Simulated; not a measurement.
# Sr4Se4O12, r2SCAN: a self-consistent calculation at fixed positions

Program: an electronic-structure code (development build), plane waves with its own PAW datasets. The cell is a slab in vacuum. It was generated, and needn't be a real material.

## Input

Lengths are in Å, energies in eV and positions fractional. Keys for the starting density, mixing and convergence are left out.

```yaml
crystal:
  lattice:
    - [4.464076, 0.0, 0.0]
    - [-2.02228, 6.303129, 0.0]
    - [0.0, 0.0, 26.99352662]
  atoms:
    - { symbol: Sr, position: [0.358032, 0.706557, 0.32212559] }
    - { symbol: Sr, position: [0.299035, 0.69335, 0.5269267] }
    - { symbol: Sr, position: [0.613513, 0.282657, 0.42186017] }
    - { symbol: Sr, position: [0.56684, 0.267378, 0.62286334] }
    - { symbol: Se, position: [0.036262, 0.137953, 0.31489031] }
    - { symbol: Se, position: [0.034223, 0.123767, 0.52456605] }
    - { symbol: Se, position: [0.913296, 0.840926, 0.42062061] }
    - { symbol: Se, position: [0.861642, 0.809671, 0.62912386] }
    - { symbol: O, position: [0.667194, 0.101275, 0.31745393] }
    - { symbol: O, position: [0.622915, 0.070599, 0.52293014] }
    - { symbol: O, position: [0.307583, 0.892785, 0.42068943] }
    - { symbol: O, position: [0.27814, 0.862366, 0.62997666] }
    - { symbol: O, position: [0.183118, 0.320146, 0.36639613] }
    - { symbol: O, position: [0.099555, 0.300352, 0.5707495] }
    - { symbol: O, position: [0.787694, 0.659619, 0.46988163] }
    - { symbol: O, position: [0.7699, 0.639027, 0.67735873] }
    - { symbol: O, position: [0.805351, 0.65898, 0.37212703] }
    - { symbol: O, position: [0.760233, 0.637918, 0.57793686] }
    - { symbol: O, position: [0.129407, 0.293231, 0.47456548] }
    - { symbol: O, position: [0.114054, 0.289547, 0.68510969] }
kpoints:
  mp_grid: { grid: [4, 3, 1], shift: [0.5, 0.5, 0.0] }
magnetization:
  spin_polarized: false
scf:
  occupations: { method: cold, width: 0.0584 }
  lower_state_search: "off"
hamiltonian:
  pseudopotentials: { kind: paw }
  xc: r2scan
efield:
  axis: 3
  dipole_correction: true
basis:
  ecutwfc: 500
```

## Result

- Free energy: -42955.7274 eV per cell, -2147.7864 eV per atom (its zero depends on the PAW datasets)
- Energy extrapolated to zero smearing: -42955.7271 eV per cell
- Valence electrons: 176
- k-points at the start of the run: 6
- Spin: not polarised

Electrons near each atom are the smooth valence density's integral over a sphere (radii in Å: Sr 1.40, Se 1.40, O 0.95). The spheres may overlap, only waves up to 11 Å⁻¹ are summed, and the values aren't ionic charges.

| Atom | Electrons |
|---|---|
| Sr 1 | 7.96 |
| Sr 2 | 7.99 |
| Sr 3 | 8.00 |
| Sr 4 | 7.97 |
| Se 5 | 16.29 |
| Se 6 | 16.70 |
| Se 7 | 16.56 |
| Se 8 | 16.39 |
| O 9 | 5.89 |
| O 10 | 5.73 |
| O 11 | 5.79 |
| O 12 | 5.65 |
| O 13 | 5.67 |
| O 14 | 5.81 |
| O 15 | 5.71 |
| O 16 | 5.63 |
| O 17 | 5.76 |
| O 18 | 5.74 |
| O 19 | 5.76 |
| O 20 | 5.23 |

Long-wave Fourier components of the smooth valence density, as its integral over the cell times exp(-iG·r), in electrons:

| h k l | d, Å | Re | Im |
|---|---|---|---|
| 0 0 1 | 26.994 | -130 | -10.8 |
| 0 0 2 | 13.497 | 34.6 | 6.22 |
| 0 0 3 | 8.998 | 29.7 | 7.47 |
| 0 0 4 | 6.748 | -27.9 | -11.1 |
| 0 1 0 | 6.303 | 22.2 | 2.16 |
| 0 1 1 | 6.138 | -24.8 | -14.1 |
| 0 1 -1 | 6.138 | -7.90 | 6.77 |
| 0 1 2 | 5.711 | 10.6 | 10.1 |
| 0 1 -2 | 5.711 | -0.55 | -3.75 |
| 0 0 5 | 5.399 | -5.73 | -1.09 |
| 0 1 3 | 5.162 | 8.25 | 11.8 |
| 0 1 -3 | 5.162 | -6.86 | 0.54 |
| 0 1 4 | 4.606 | -17.1 | -29.4 |
| 0 1 -4 | 4.606 | 21.5 | -10.1 |

This state isn't known to be the ground state.
